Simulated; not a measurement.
# W, HSE06: a self-consistent calculation at fixed positions

Program: an electronic-structure code (development build), plane waves with its own PAW datasets. The cell matches entry 9011610 of the Crystallography Open Database, at 1.007 times its volume per atom.

## Input

Lengths are in Å, energies in eV and positions fractional. Keys for the starting density, mixing and convergence are left out.

```yaml
crystal:
  lattice:
    - [-1.58226947, 1.58226947, 1.58226947]
    - [1.58226947, -1.58226947, 1.58226947]
    - [1.58226947, 1.58226947, -1.58226947]
  atoms:
    - { symbol: W, position: [0.0, 0.0, 0.0], spin: 0.7 }
  symmetry: { detect: false, time_reversal: true }
kpoints:
  mp_grid: { grid: [5, 5, 5], shift: [0, 0, 0] }
magnetization:
  spin_polarized: true
scf:
  occupations: { method: gaussian, width: 0.0219 }
hamiltonian:
  pseudopotentials: { kind: paw }
  xc: hse06
basis:
  ecutwfc: 420
```

## Result

The hybrid ran on the mesh above. Its free energy and density were then corrected to a 8×8×8 mesh, by adding the change that a PBE run showed between the two meshes.

- Free energy: -10385.7534 eV per cell, -10385.7534 eV per atom (its zero depends on the PAW datasets)
- Valence electrons: 14
- k-points at the start of the run: 63
- Spin: collinear, with every site's spin moment under 0.01 μB

Electrons near each atom are the smooth valence density's integral over a sphere (radii in Å: W 1.40). The spheres may overlap, only waves up to 11 Å⁻¹ are summed, and the values aren't ionic charges.

| Atom | Electrons |
|---|---|
| W 1 | 12.65 |

Long-wave Fourier components of the smooth valence density, as its integral over the cell times exp(-iG·r), in electrons:

| h k l | d, Å | Re | Im |
|---|---|---|---|
| 0 0 1 | 2.238 | 4.74 | 0.00 |
| 0 1 0 | 2.238 | 4.74 | 0.00 |
| 0 1 -1 | 2.238 | 4.74 | 0.00 |
| 1 0 0 | 2.238 | 4.74 | 0.00 |
| 1 0 -1 | 2.238 | 4.74 | 0.00 |
| 1 -1 0 | 2.238 | 4.74 | 0.00 |
| 1 1 -1 | 1.582 | 2.11 | 0.00 |
| 1 -1 1 | 1.582 | 2.11 | 0.00 |
| 1 -1 -1 | 1.582 | 2.11 | 0.00 |
| 0 1 1 | 1.292 | 1.00 | 0.00 |
| 0 1 -2 | 1.292 | 1.00 | 0.00 |
| 0 2 -1 | 1.292 | 1.00 | 0.00 |
| 1 0 1 | 1.292 | 1.00 | 0.00 |
| 1 0 -2 | 1.292 | 1.00 | 0.00 |

This state isn't known to be the ground state.
